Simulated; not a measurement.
# Sr2As2Mn2F2, PBE +U: a self-consistent calculation at fixed positions

Program: an electronic-structure code (development build), plane waves with its own PAW datasets. The cell is a known structure type with other elements put in, then strained and with its atoms displaced. It was generated, and needn't be a real material.

## Input

Lengths are in Å, energies in eV and positions fractional. Keys for the starting density, mixing and convergence are left out.

```yaml
crystal:
  lattice:
    - [4.201181, 0.001401, -0.049908]
    - [0.001401, 4.117495, -0.087617]
    - [-0.109976, -0.193071, 9.145495]
  atoms:
    - { symbol: Sr, position: [0.502162, 0.994508, 0.348965] }
    - { symbol: Sr, position: [0.998418, 0.502236, 0.650892] }
    - { symbol: As, position: [0.004018, 0.494607, 0.168508] }
    - { symbol: As, position: [0.493487, 0.990176, 0.828401] }
    - { symbol: Mn, position: [0.004274, 0.002056, 0.999626], spin: 4.5, spin_axis: [1.0, 0.0, 0.0] }
    - { symbol: Mn, position: [0.50001, 0.508047, 0.000563], spin: 4.5, spin_axis: [-0.5, 0.86602, 0.0] }
    - { symbol: F, position: [0.491656, 0.502507, 0.500398] }
    - { symbol: F, position: [0.993544, 0.993655, 0.49931] }
kpoints:
  mp_grid: { grid: [4, 5, 2], shift: [0.5, 0.0, 0.5] }
magnetization:
  noncollinear: true
  spin_orbit: false
scf:
  occupations: { method: fermi_dirac }
hamiltonian:
  pseudopotentials: { kind: paw }
  xc: pbe
  hubbard:
    sites: [{ species: Mn, l: d, u_eff: 3.05 }]
    projectors: all-electron-ortho-atomic
total_charge: -1
basis:
  ecutwfc: 420
```

## Result

- Free energy: -26211.4087 eV per cell, -3276.4261 eV per atom (its zero depends on the PAW datasets)
- Energy extrapolated to zero smearing: -26211.3737 eV per cell
- Valence electrons: 95
- k-points at the start of the run: 40
- Spin: spinor wavefunctions
- Total spin moment of the cell: about (2.1, 3.6, 0.0) μB

Electrons near each atom are the smooth valence density's integral over a sphere (radii in Å: Sr 1.40, As 1.40, Mn 1.40, F 0.96). The spheres may overlap, only waves up to 11 Å⁻¹ are summed, and the values aren't ionic charges. The spin moments are the program's own, under a smooth weight round each atom that overlaps its neighbours', so an atom can show some of a neighbour's spin and they needn't add up to the total.

| Atom | Electrons | Spin moment (x, y, z), μB |
|---|---|---|
| Sr 1 | 8.08 | 0.00, -0.01, 0.00 |
| Sr 2 | 8.08 | -0.01, -0.01, 0.00 |
| As 3 | 14.33 | 0.02, 0.02, 0.00 |
| As 4 | 14.31 | 0.01, 0.03, 0.00 |
| Mn 5 | 14.26 | 3.76, 0.01, 0.00 |
| Mn 6 | 14.25 | -1.88, 3.27, 0.00 |
| F 7 | 6.74 | 0.00, 0.00, 0.00 |
| F 8 | 6.74 | 0.00, 0.00, 0.00 |

Eigenvalues of the Hubbard occupation matrices (spin and orbital together):

- Mn 5 3d: 0.06 0.10 0.12 0.18 0.26 0.97 0.98 0.98 0.98 0.98
- Mn 6 3d: 0.06 0.10 0.12 0.18 0.24 0.97 0.98 0.98 0.98 0.98

Long-wave Fourier components of the smooth valence density, as its integral over the cell times exp(-iG·r), in electrons:

| h k l | d, Å | Re | Im |
|---|---|---|---|
| 0 0 1 | 9.137 | 18.3 | 0.10 |
| 0 0 2 | 4.569 | 19.9 | -0.28 |
| 1 0 0 | 4.200 | 0.01 | -1.07 |
| 0 1 0 | 4.115 | -0.01 | 1.47 |
| 1 0 -1 | 3.851 | 0.01 | 10.1 |
| 0 1 -1 | 3.813 | 0.70 | -10.7 |
| 1 0 1 | 3.782 | 0.37 | -11.4 |
| 0 1 1 | 3.694 | -1.04 | 10.8 |
| 1 0 -2 | 3.130 | 0.23 | 26.5 |
| 0 1 -2 | 3.124 | 0.60 | -26.4 |
| 1 0 2 | 3.056 | 0.45 | -25.9 |
| 0 0 3 | 3.046 | -1.63 | -0.65 |
| 0 1 2 | 2.995 | -1.22 | 26.3 |
| 1 -1 0 | 2.939 | 2.33 | 1.66 |

This state isn't known to be the ground state.
